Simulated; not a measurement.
# Ni2Te2, LDA +U: a self-consistent calculation at fixed positions

Program: an electronic-structure code (development build), plane waves with its own PAW datasets. The cell is a known structure type with other elements put in, at an estimated volume. It was generated, and needn't be a real material.

## Input

Lengths are in Å, energies in eV and positions fractional. Keys for the starting density, mixing and convergence are left out.

```yaml
crystal:
  lattice:
    - [3.0535492, 3.0535492, 0.0]
    - [-3.0535492, 3.0535492, 0.0]
    - [0.0, 0.0, 6.10709839]
  atoms:
    - { symbol: Ni, position: [0.0, 0.0, 0.0], spin: 2.0 }
    - { symbol: Ni, position: [0.5, 0.5, 0.5], spin: 2.0 }
    - { symbol: Te, position: [0.5, 0.0, 0.25] }
    - { symbol: Te, position: [0.0, 0.5, 0.75] }
kpoints:
  mp_grid: { grid: [4, 4, 3], shift: [0.5, 0.5, 0.5] }
magnetization:
  spin_polarized: true
scf:
  occupations: { method: fermi_dirac }
hamiltonian:
  pseudopotentials: { kind: paw }
  xc: lda
  hubbard:
    projectors: all-electron-ortho-atomic
    sites: [{ species: Ni, l: d, u_eff: 3.19 }]
basis:
  ecutwfc: 420
```

## Result

- Free energy: -25197.0098 eV per cell, -6299.2525 eV per atom (its zero depends on the PAW datasets)
- Energy extrapolated to zero smearing: -25196.9729 eV per cell
- Valence electrons: 68
- k-points at the start of the run: 24 (the crystal's symmetry wasn't imposed)
- Spin: collinear
- Total spin moment of the cell: about 0.0 μB

Electrons near each atom are the smooth valence density's integral over a sphere (radii in Å: Ni 1.38, Te 1.40). The spheres may overlap, only waves up to 11 Å⁻¹ are summed, and the values aren't ionic charges. The spin moments are the program's own, from other spheres that don't overlap.

| Atom | Electrons | Spin moment, μB |
|---|---|---|
| Ni 1 | 17.31 | 0.89 |
| Ni 2 | 17.31 | -0.89 |
| Te 3 | 14.10 | 0.00 |
| Te 4 | 14.10 | 0.00 |

Long-wave Fourier components of the smooth valence density, as the integral over the cell of the density times exp(-iG·r), in electrons:

| h k l | d, Å | Re | Im |
|---|---|---|---|
| 0 1 1 | 3.526 | 29.1 | -21.2 |
| 0 1 -1 | 3.526 | 29.1 | 21.2 |
| 1 0 1 | 3.526 | 29.1 | 21.2 |
| 1 0 -1 | 3.526 | 29.1 | -21.2 |
| 1 1 0 | 3.054 | 8.41 | 0.00 |
| 1 -1 0 | 3.054 | 8.41 | 0.00 |
| 0 0 2 | 3.054 | 8.33 | 0.00 |
| 0 2 0 | 2.159 | 35.6 | 0.00 |
| 2 0 0 | 2.159 | 35.6 | 0.00 |
| 1 1 2 | 2.159 | 35.5 | 0.00 |
| 1 1 -2 | 2.159 | 35.5 | 0.00 |
| 1 -1 2 | 2.159 | 35.5 | 0.00 |
| 1 -1 -2 | 2.159 | 35.5 | 0.00 |
| 1 2 1 | 1.841 | 19.6 | 10.6 |

This state isn't known to be the ground state.
